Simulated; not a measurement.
# Sn4Sr2Cu2, PBE with spin-orbit coupling: a self-consistent calculation at fixed positions

Program: an electronic-structure code (development build), plane waves with its own PAW datasets. The cell is strained, with displaced atoms. It was generated, and needn't be a real material.

## Input

Lengths are in Å, energies in eV and positions fractional. Keys for the starting density, mixing and convergence are left out.

```yaml
crystal:
  lattice:
    - [4.647137, -0.01784, -0.013965]
    - [2.361728, -9.964793, -0.111238]
    - [0.013812, -0.048208, -4.604054]
  atoms:
    - { symbol: Sn, position: [0.054736, 0.899606, 0.7789] }
    - { symbol: Sn, position: [0.920679, 0.068486, 0.240617] }
    - { symbol: Sr, position: [0.384643, 0.223751, 0.743198] }
    - { symbol: Sr, position: [0.572085, 0.795333, 0.264531] }
    - { symbol: Sn, position: [0.822653, 0.487812, 0.730462] }
    - { symbol: Sn, position: [0.271229, 0.524699, 0.240277] }
    - { symbol: Cu, position: [0.199296, 0.6522, 0.748927], spin: 1, spin_axis: [0.003, -0.01047, -0.99994] }
    - { symbol: Cu, position: [0.764985, 0.345911, 0.20406], spin: 1, spin_axis: [0.003, -0.01047, -0.99994] }
kpoints:
  mp_grid: { grid: [4, 2, 4], shift: [0.5, 0.0, 0.5] }
magnetization:
  noncollinear: true
  spin_orbit: true
scf:
  occupations: { method: fermi_dirac }
hamiltonian:
  pseudopotentials: { kind: paw_fr }
  xc: pbe
basis:
  ecutwfc: 420
```

## Result

- Free energy: -44448.9671 eV per cell, -5556.1209 eV per atom (its zero depends on the PAW datasets)
- Energy extrapolated to zero smearing: -44448.9216 eV per cell
- Valence electrons: 114
- k-points at the start of the run: 32
- Spin: spinor wavefunctions, with every site's spin moment under 0.01 μB

Electrons near each atom are the smooth valence density's integral over a sphere (radii in Å: Sn 1.40, Sr 1.40, Cu 1.40). The spheres may overlap, only waves up to 11 Å⁻¹ are summed, and the values aren't ionic charges.

| Atom | Electrons |
|---|---|
| Sn 1 | 12.37 |
| Sn 2 | 12.30 |
| Sr 3 | 8.01 |
| Sr 4 | 8.04 |
| Sn 5 | 12.27 |
| Sn 6 | 12.34 |
| Cu 7 | 18.60 |
| Cu 8 | 18.44 |

Long-wave Fourier components of the smooth valence density, as its integral over the cell times exp(-iG·r), in electrons:

| h k l | d, Å | Re | Im |
|---|---|---|---|
| 0 1 0 | 9.954 | -20.6 | 2.95 |
| 0 2 0 | 4.977 | 7.85 | 1.90 |
| 0 0 1 | 4.603 | 5.71 | 0.47 |
| 1 1 0 | 4.533 | 33.2 | 6.03 |
| 1 0 0 | 4.518 | 18.5 | -0.23 |
| 0 1 1 | 4.212 | -22.2 | -5.70 |
| 0 1 -1 | 4.145 | 22.0 | -0.72 |
| 1 2 0 | 3.820 | -11.7 | 0.96 |
| 1 -1 0 | 3.793 | -19.1 | -1.19 |
| 0 2 1 | 3.415 | 12.6 | 1.45 |
| 0 2 -1 | 3.345 | -13.9 | 8.11 |
| 0 3 0 | 3.318 | 6.40 | 3.49 |
| 1 1 1 | 3.247 | -7.34 | -9.44 |
| 1 0 1 | 3.226 | 27.1 | 12.0 |

This state isn't known to be the ground state.
